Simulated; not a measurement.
# Y4N4Se4, r2SCAN: a self-consistent calculation at fixed positions

Program: an electronic-structure code (development build), plane waves with its own PAW datasets. The cell is a known structure type with other elements put in, then strained and with its atoms displaced. It was generated, and needn't be a real material.

## Input

Lengths are in Å, energies in eV and positions fractional. Keys for the starting density, mixing and convergence are left out.

```yaml
crystal:
  lattice:
    - [3.926203, 0.094348, 0.092697]
    - [-1.881394, 3.533276, -0.026256]
    - [0.380944, 0.095347, 16.514136]
  atoms:
    - { symbol: "Y", position: [0.011141, 0.996155, 0.000271] }
    - { symbol: "Y", position: [0.013222, 0.996877, 0.503709] }
    - { symbol: "N", position: [0.011115, 0.007216, 0.250561] }
    - { symbol: "N", position: [0.989312, 0.987965, 0.751422] }
    - { symbol: "Y", position: [0.336282, 0.656134, 0.248283] }
    - { symbol: "Y", position: [0.692694, 0.338773, 0.75281] }
    - { symbol: "N", position: [0.325043, 0.654535, 0.748158] }
    - { symbol: "N", position: [0.669718, 0.327605, 0.254781] }
    - { symbol: Se, position: [0.332625, 0.656464, 0.082291] }
    - { symbol: Se, position: [0.676166, 0.340714, 0.583647] }
    - { symbol: Se, position: [0.30856, 0.653254, 0.412821] }
    - { symbol: Se, position: [0.673556, 0.332963, 0.918443] }
kpoints:
  mp_grid: { grid: [5, 5, 2], shift: [0.5, 0.5, 0.0] }
magnetization:
  spin_polarized: false
scf:
  occupations: { method: fermi_dirac, width: 0.0152 }
  lower_state_search: "off"
hamiltonian:
  pseudopotentials: { kind: paw }
  xc: r2scan
basis:
  ecutwfc: 500
```

## Result

- Free energy: -38895.2132 eV per cell, -3241.2678 eV per atom (its zero depends on the PAW datasets)
- Energy extrapolated to zero smearing: -38895.2072 eV per cell
- Valence electrons: 128
- k-points at the start of the run: 26
- Spin: not polarised

Electrons near each atom are the smooth valence density's integral over a sphere (radii in Å: Y 1.40, N 1.02, Se 1.40). The spheres may overlap, only waves up to 11 Å⁻¹ are summed, and the values aren't ionic charges.

| Atom | Electrons |
|---|---|
| Y 1 | 9.05 |
| Y 2 | 9.03 |
| N 3 | 4.50 |
| N 4 | 4.52 |
| Y 5 | 9.14 |
| Y 6 | 9.16 |
| N 7 | 4.51 |
| N 8 | 4.50 |
| Se 9 | 15.32 |
| Se 10 | 15.31 |
| Se 11 | 15.26 |
| Se 12 | 15.32 |

Long-wave Fourier components of the smooth valence density, as its integral over the cell times exp(-iG·r), in electrons:

| h k l | d, Å | Re | Im |
|---|---|---|---|
| 0 0 1 | 16.500 | 0.47 | -0.14 |
| 0 0 2 | 8.250 | 11.0 | 0.21 |
| 0 0 3 | 5.500 | 1.67 | 0.54 |
| 0 0 4 | 4.125 | 18.0 | -1.91 |
| 0 1 0 | 3.577 | -17.0 | -0.64 |
| 1 0 0 | 3.507 | -10.4 | -0.76 |
| 0 1 1 | 3.503 | 24.1 | 0.60 |
| 0 1 -1 | 3.489 | -23.1 | -0.59 |
| 1 0 1 | 3.463 | -28.0 | 1.60 |
| 1 0 -1 | 3.399 | 24.3 | -0.48 |
| 1 -1 0 | 3.372 | -15.1 | -0.23 |
| 1 -1 1 | 3.327 | 24.3 | 0.22 |
| 0 0 5 | 3.300 | 1.44 | 2.05 |
| 0 1 2 | 3.294 | 2.45 | -0.50 |

This state isn't known to be the ground state.
